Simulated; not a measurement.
# Cs2Cu2S8, PBE: a self-consistent calculation at fixed positions

Program: an electronic-structure code (development build), plane waves with its own PAW datasets. The cell is a crystal's, with a point defect. It was generated, and needn't be a real material.

## Input

Lengths are in Å, energies in eV and positions fractional. Keys for the starting density, mixing and convergence are left out.

```yaml
crystal:
  lattice:
    - [5.439408, -0.03423, 0.03742]
    - [-2.563392, 6.873962, -0.107062]
    - [-1.031923, -3.091303, 8.382328]
  atoms:
    - { symbol: Cs, position: [0.375701, 0.637119, 0.260576] }
    - { symbol: Cs, position: [0.622303, 0.355076, 0.737423] }
    - { symbol: Cu, position: [0.259687, 0.014637, 0.012338] }
    - { symbol: S, position: [0.753404, 0.997418, 0.988601] }
    - { symbol: S, position: [0.00401, 0.076811, 0.806771] }
    - { symbol: S, position: [0.983955, 0.914205, 0.179695] }
    - { symbol: S, position: [0.677796, 0.270925, 0.134809] }
    - { symbol: S, position: [0.333561, 0.725091, 0.855603] }
    - { symbol: S, position: [0.072645, 0.190923, 0.364513] }
    - { symbol: S, position: [0.925395, 0.819144, 0.635005] }
    - { symbol: S, position: [0.73839, 0.240793, 0.362359] }
    - { symbol: Cu, position: [0.259232, 0.745822, 0.656602] }
kpoints:
  mp_grid: { grid: [4, 3, 2], shift: [0.0, 0.0, 0.5] }
magnetization:
  spin_polarized: false
scf:
  occupations: { method: methfessel_paxton, width: 0.0185 }
  lower_state_search: "off"
hamiltonian:
  pseudopotentials: { kind: paw }
  xc: pbe
basis:
  ecutwfc: 420
```

## Result

- Free energy: -31806.8536 eV per cell, -2650.5711 eV per atom (its zero depends on the PAW datasets)
- Energy extrapolated to zero smearing: -31806.8537 eV per cell
- Valence electrons: 104
- k-points at the start of the run: 12
- Spin: not polarised

Electrons near each atom are the smooth valence density's integral over a sphere (radii in Å: Cs 1.40, Cu 1.40, S 1.32). The spheres may overlap, only waves up to 11 Å⁻¹ are summed, and the values aren't ionic charges.

| Atom | Electrons |
|---|---|
| Cs 1 | 6.69 |
| Cs 2 | 6.68 |
| Cu 3 | 18.74 |
| S 4 | 5.39 |
| S 5 | 5.65 |
| S 6 | 5.50 |
| S 7 | 5.49 |
| S 8 | 5.85 |
| S 9 | 5.66 |
| S 10 | 5.74 |
| S 11 | 5.61 |
| Cu 12 | 19.25 |

Long-wave Fourier components of the smooth valence density, as the integral over the cell of the density times exp(-iG·r), in electrons:

| h k l | d, Å | Re | Im |
|---|---|---|---|
| 0 0 1 | 8.348 | 12.8 | 10.5 |
| 0 1 0 | 6.402 | 25.0 | 11.3 |
| 0 1 -1 | 6.283 | 41.2 | -6.93 |
| 1 -1 0 | 5.024 | -14.1 | -10.7 |
| 1 0 0 | 4.940 | 2.10 | -24.9 |
| 1 0 -1 | 4.775 | -15.4 | -5.17 |
| 1 -1 1 | 4.384 | 11.3 | -23.9 |
| 0 1 1 | 4.378 | 3.72 | -8.94 |
| 0 1 -2 | 4.266 | 1.59 | -5.47 |
| 1 -1 -1 | 4.229 | 2.85 | -2.62 |
| 0 0 2 | 4.174 | -4.64 | -13.9 |
| 1 0 1 | 3.869 | 7.63 | -6.38 |
| 1 0 -2 | 3.641 | 11.0 | -6.45 |
| 1 1 -1 | 3.523 | -5.74 | -23.3 |

This state isn't known to be the ground state.
